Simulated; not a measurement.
# NiAu3N, a composed functional: a self-consistent calculation at fixed positions

Program: an electronic-structure code (development build), plane waves with its own PAW datasets. The cell is a known structure type with other elements put in, at an estimated volume. It was generated, and needn't be a real material.

## Input

Lengths are in Å, energies in eV and positions fractional. Keys for the starting density, mixing and convergence are left out.

```yaml
crystal:
  lattice:
    - [4.177301, 0.0, 0.0]
    - [0.0, 4.177301, 0.0]
    - [0.0, 0.0, 4.177301]
  atoms:
    - { symbol: Ni, position: [0.0, 0.0, 0.0] }
    - { symbol: Au, position: [0.0, 0.5, 0.5] }
    - { symbol: Au, position: [0.5, 0.0, 0.5] }
    - { symbol: Au, position: [0.5, 0.5, 0.0] }
    - { symbol: "N", position: [0.5, 0.5, 0.5] }
kpoints:
  mp_grid: { grid: [3, 3, 3], shift: [0, 0, 0] }
magnetization:
  spin_polarized: false
scf:
  occupations: { method: fermi_dirac, width: 0.1407 }
hamiltonian:
  pseudopotentials: { kind: paw }
  xc:
    exchange: hjs_pbesol
    correlation: pbesol
    exx: { coeff: 0.284, omega: 0.255 }
basis:
  ecutwfc: 420
```

## Result

The hybrid ran on the mesh above. Its free energy and density were then corrected to a 4×4×4 mesh, by adding the change that a PBEsol run showed between the two meshes.

- Free energy: -45345.1141 eV per cell, -9069.0228 eV per atom (its zero depends on the PAW datasets)
- Valence electrons: 80
- k-points at the start of the run: 4
- Spin: not polarised

Electrons near each atom are the smooth valence density's integral over a sphere (radii in Å: Ni 1.38, Au 1.40, N 1.02). The spheres may overlap, only waves up to 11 Å⁻¹ are summed, and the values aren't ionic charges.

| Atom | Electrons |
|---|---|
| Ni 1 | 17.34 |
| Au 2 | 18.04 |
| Au 3 | 18.04 |
| Au 4 | 18.04 |
| N 5 | 5.09 |

Long-wave Fourier components of the smooth valence density, as its integral over the cell times exp(-iG·r), in electrons:

| h k l | d, Å | Re | Im |
|---|---|---|---|
| 0 0 1 | 4.177 | -2.99 | 0.00 |
| 0 1 0 | 4.177 | -2.99 | 0.00 |
| 1 0 0 | 4.177 | -2.99 | 0.00 |
| 0 1 1 | 2.954 | 5.26 | 0.00 |
| 0 1 -1 | 2.954 | 5.26 | 0.00 |
| 1 0 1 | 2.954 | 5.26 | 0.00 |
| 1 0 -1 | 2.954 | 5.26 | 0.00 |
| 1 1 0 | 2.954 | 5.26 | 0.00 |
| 1 -1 0 | 2.954 | 5.26 | 0.00 |
| 1 1 1 | 2.412 | 37.4 | 0.00 |
| 1 1 -1 | 2.412 | 37.4 | 0.00 |
| 1 -1 1 | 2.412 | 37.4 | 0.00 |
| 1 -1 -1 | 2.412 | 37.4 | 0.00 |
| 0 0 2 | 2.089 | 36.0 | 0.00 |

This state isn't known to be the ground state.
